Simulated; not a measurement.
# O6Ti2Re2, PBE +U: a self-consistent calculation at fixed positions

Program: an electronic-structure code (development build), plane waves with its own PAW datasets. The cell is a known structure type with other elements put in, then strained and with its atoms displaced. It was generated, and needn't be a real material.

## Input

Lengths are in Å, energies in eV and positions fractional. Keys for the starting density, mixing and convergence are left out.

```yaml
crystal:
  lattice:
    - [2.35778, -4.559485, -0.114771]
    - [-0.038211, 2.766413, -4.094719]
    - [3.136529, 4.524967, 0.141459]
  atoms:
    - { symbol: O, position: [0.483666, 0.711179, 0.633225] }
    - { symbol: O, position: [0.278637, 0.149025, 0.624573] }
    - { symbol: O, position: [0.858382, 0.520649, 0.627369] }
    - { symbol: O, position: [0.51735, 0.298835, 0.354016] }
    - { symbol: O, position: [0.72694, 0.884703, 0.357685] }
    - { symbol: O, position: [0.134111, 0.477047, 0.36832] }
    - { symbol: Ti, position: [0.144178, 0.844915, 0.473427] }
    - { symbol: Ti, position: [0.855533, 0.166331, 0.544521] }
    - { symbol: Re, position: [0.355009, 0.669871, 0.043604] }
    - { symbol: Re, position: [0.661231, 0.344596, 0.958325] }
kpoints:
  mp_grid: { grid: [4, 4, 4], shift: [0.5, 0.5, 0.0] }
magnetization:
  spin_polarized: true
scf:
  occupations: { method: fermi_dirac }
hamiltonian:
  pseudopotentials: { kind: paw }
  xc: pbe
  hubbard:
    projectors: all-electron-ortho-atomic
    sites:
      - { species: Re, l: d, u: 4.09, j: 0.74 }
      - { species: Ti, l: d, u: 4.25, j: 0.59 }
basis:
  ecutwfc: 420
```

## Result

- Free energy: -30117.9393 eV per cell, -3011.7939 eV per atom (its zero depends on the PAW datasets)
- Energy extrapolated to zero smearing: -30117.9064 eV per cell
- Valence electrons: 90
- k-points at the start of the run: 32
- Spin: collinear
- Total spin moment of the cell: about 1.6 μB

Electrons near each atom are the smooth valence density's integral over a sphere (radii in Å: O 0.95, Ti 1.40, Re 1.40). The spheres may overlap, only waves up to 11 Å⁻¹ are summed, and the values aren't ionic charges. The spin moments are the program's own, from other spheres that don't overlap.

| Atom | Electrons | Spin moment, μB |
|---|---|---|
| O 1 | 5.77 | 0.04 |
| O 2 | 5.88 | 0.03 |
| O 3 | 5.85 | 0.02 |
| O 4 | 5.79 | 0.04 |
| O 5 | 5.87 | 0.02 |
| O 6 | 5.82 | 0.01 |
| Ti 7 | 12.85 | -0.03 |
| Ti 8 | 12.73 | -0.06 |
| Re 9 | 13.54 | 0.50 |
| Re 10 | 13.52 | 0.51 |

Long-wave Fourier components of the smooth valence density, as its integral over the cell times exp(-iG·r), in electrons:

| h k l | d, Å | Re | Im |
|---|---|---|---|
| 0 0 1 | 4.686 | -17.4 | 0.13 |
| 1 0 0 | 4.248 | -6.63 | 0.86 |
| 0 1 0 | 4.170 | -7.79 | -0.52 |
| 1 -1 -1 | 4.139 | -9.96 | 0.48 |
| 1 0 -1 | 3.837 | -13.7 | 0.13 |
| 1 -1 0 | 3.691 | -11.2 | 0.31 |
| 0 1 1 | 3.639 | -9.89 | 0.78 |
| 0 1 -1 | 2.767 | -14.4 | 0.95 |
| 1 0 1 | 2.732 | -16.9 | 1.38 |
| 1 -1 -2 | 2.727 | -16.4 | -1.26 |
| 2 -1 -1 | 2.564 | 14.8 | 0.42 |
| 1 1 0 | 2.561 | 16.4 | -1.22 |
| 1 -2 -1 | 2.470 | 15.1 | 1.23 |
| 1 0 -2 | 2.414 | 5.45 | -0.75 |

This state isn't known to be the ground state.
